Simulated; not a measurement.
# OsCl2, PBEsol: a self-consistent calculation at fixed positions

Program: an electronic-structure code (development build), plane waves with its own PAW datasets. The cell is a known structure type with other elements put in, then strained and with its atoms displaced. It was generated, and needn't be a real material.

## Input

Lengths are in Å, energies in eV and positions fractional. Keys for the starting density, mixing and convergence are left out.

```yaml
crystal:
  lattice:
    - [1.133625, -1.623561, -3.312224]
    - [-0.019532, 1.954166, -3.311218]
    - [5.326089, 1.591173, 3.330998]
  atoms:
    - { symbol: Os, position: [0.014462, 0.998611, 0.997647] }
    - { symbol: Cl, position: [0.241192, 0.248205, 0.745987] }
    - { symbol: Cl, position: [0.759914, 0.764634, 0.266378] }
kpoints:
  mp_grid: { grid: [6, 6, 3], shift: [0.5, 0.5, 0.0] }
magnetization:
  spin_polarized: false
scf:
  occupations: { method: gaussian, width: 0.0182 }
  lower_state_search: "off"
hamiltonian:
  pseudopotentials: { kind: paw }
  xc: pbesol
basis:
  ecutwfc: 420
```

## Result

- Free energy: -13369.8685 eV per cell, -4456.6228 eV per atom (its zero depends on the PAW datasets)
- Energy extrapolated to zero smearing: -13369.8685 eV per cell
- Valence electrons: 30
- k-points at the start of the run: 54
- Spin: not polarised

Electrons near each atom are the smooth valence density's integral over a sphere (radii in Å: Os 1.40, Cl 1.28). The spheres may overlap, only waves up to 11 Å⁻¹ are summed, and the values aren't ionic charges.

| Atom | Electrons |
|---|---|
| Os 1 | 14.26 |
| Cl 2 | 6.07 |
| Cl 3 | 6.06 |

Long-wave Fourier components of the smooth valence density, as its integral over the cell times exp(-iG·r), in electrons:

| h k l | d, Å | Re | Im |
|---|---|---|---|
| 0 0 1 | 6.049 | 12.9 | 0.22 |
| 1 1 -1 | 3.313 | 9.49 | -0.97 |
| 1 0 0 | 3.241 | 10.1 | -0.87 |
| 0 1 0 | 3.208 | 9.98 | 0.08 |
| 1 1 0 | 3.139 | 2.20 | -0.46 |
| 0 1 -1 | 3.104 | 2.18 | -0.05 |
| 1 0 -1 | 3.078 | 2.14 | -1.26 |
| 0 0 2 | 3.025 | 2.31 | 0.83 |
| 1 1 -2 | 2.718 | 13.8 | -0.72 |
| 1 0 1 | 2.677 | 13.5 | -0.84 |
| 0 1 1 | 2.624 | 13.1 | -0.23 |
| 0 1 -2 | 2.462 | 7.55 | -0.15 |
| 1 1 1 | 2.450 | 7.96 | -0.54 |
| 1 0 -2 | 2.422 | 7.28 | -0.85 |

This state isn't known to be the ground state.
